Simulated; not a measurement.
# RuNaO2, PBE0: a self-consistent calculation at fixed positions

Program: an electronic-structure code (development build), plane waves with its own PAW datasets. The cell matches entry 4343904 of the Crystallography Open Database, at 0.981 times its volume per atom.

## Input

Lengths are in Å, energies in eV and positions fractional. Keys for the starting density, mixing and convergence are left out.

```yaml
crystal:
  lattice:
    - [1.499719, 2.597588, 0.0]
    - [-1.499719, 2.597588, 0.0]
    - [0.0, -1.731722, 5.463093]
  atoms:
    - { symbol: Ru, position: [0.5, 0.5, 0.5], spin: 2.0 }
    - { symbol: Na, position: [0.0, 0.0, 0.0] }
    - { symbol: O, position: [0.235, 0.235, 0.705] }
    - { symbol: O, position: [0.765, 0.765, 0.295] }
kpoints:
  mp_grid: { grid: [7, 7, 4], shift: [0, 0, 0] }
magnetization:
  spin_polarized: true
scf:
  occupations: { method: cold, width: 0.0852 }
hamiltonian:
  pseudopotentials: { kind: paw }
  xc: pbe0
basis:
  ecutwfc: 420
```

## Result

- Free energy: -8500.9615 eV per cell, -2125.2404 eV per atom (its zero depends on the PAW datasets)
- Energy extrapolated to zero smearing: -8500.9615 eV per cell
- Valence electrons: 37
- k-points at the start of the run: 60
- Spin: collinear
- Total spin moment of the cell: about 1.0 μB

Electrons near each atom are the smooth valence density's integral over a sphere (radii in Å: Ru 1.40, Na 1.40, O 0.95). The spheres may overlap, only waves up to 11 Å⁻¹ are summed, and the values aren't ionic charges. The spin moments are the program's own, from other spheres that don't overlap.

| Atom | Electrons | Spin moment, μB |
|---|---|---|
| Ru 1 | 15.50 | 0.69 |
| Na 2 | 8.51 | 0.00 |
| O 3 | 5.77 | 0.05 |
| O 4 | 5.77 | 0.05 |

Long-wave Fourier components of the smooth valence density, as its integral over the cell times exp(-iG·r), in electrons:

| h k l | d, Å | Re | Im |
|---|---|---|---|
| 0 0 1 | 5.463 | -8.56 | 0.00 |
| 0 0 2 | 2.732 | 8.01 | 0.00 |
| 1 1 -1 | 2.566 | -1.17 | 0.00 |
| 0 1 0 | 2.566 | -1.17 | 0.00 |
| 1 0 0 | 2.566 | -1.17 | 0.00 |
| 1 1 0 | 2.476 | 6.33 | 0.00 |
| 0 1 -1 | 2.476 | 6.33 | 0.00 |
| 1 0 -1 | 2.476 | 6.33 | 0.00 |
| 1 1 -2 | 2.194 | 18.7 | 0.00 |
| 0 1 1 | 2.194 | 18.7 | 0.00 |
| 1 0 1 | 2.194 | 18.7 | 0.00 |
| 0 1 -2 | 2.036 | 2.09 | 0.00 |
| 1 0 -2 | 2.036 | 2.09 | 0.00 |
| 1 1 1 | 2.036 | 2.09 | 0.00 |

This state isn't known to be the ground state.
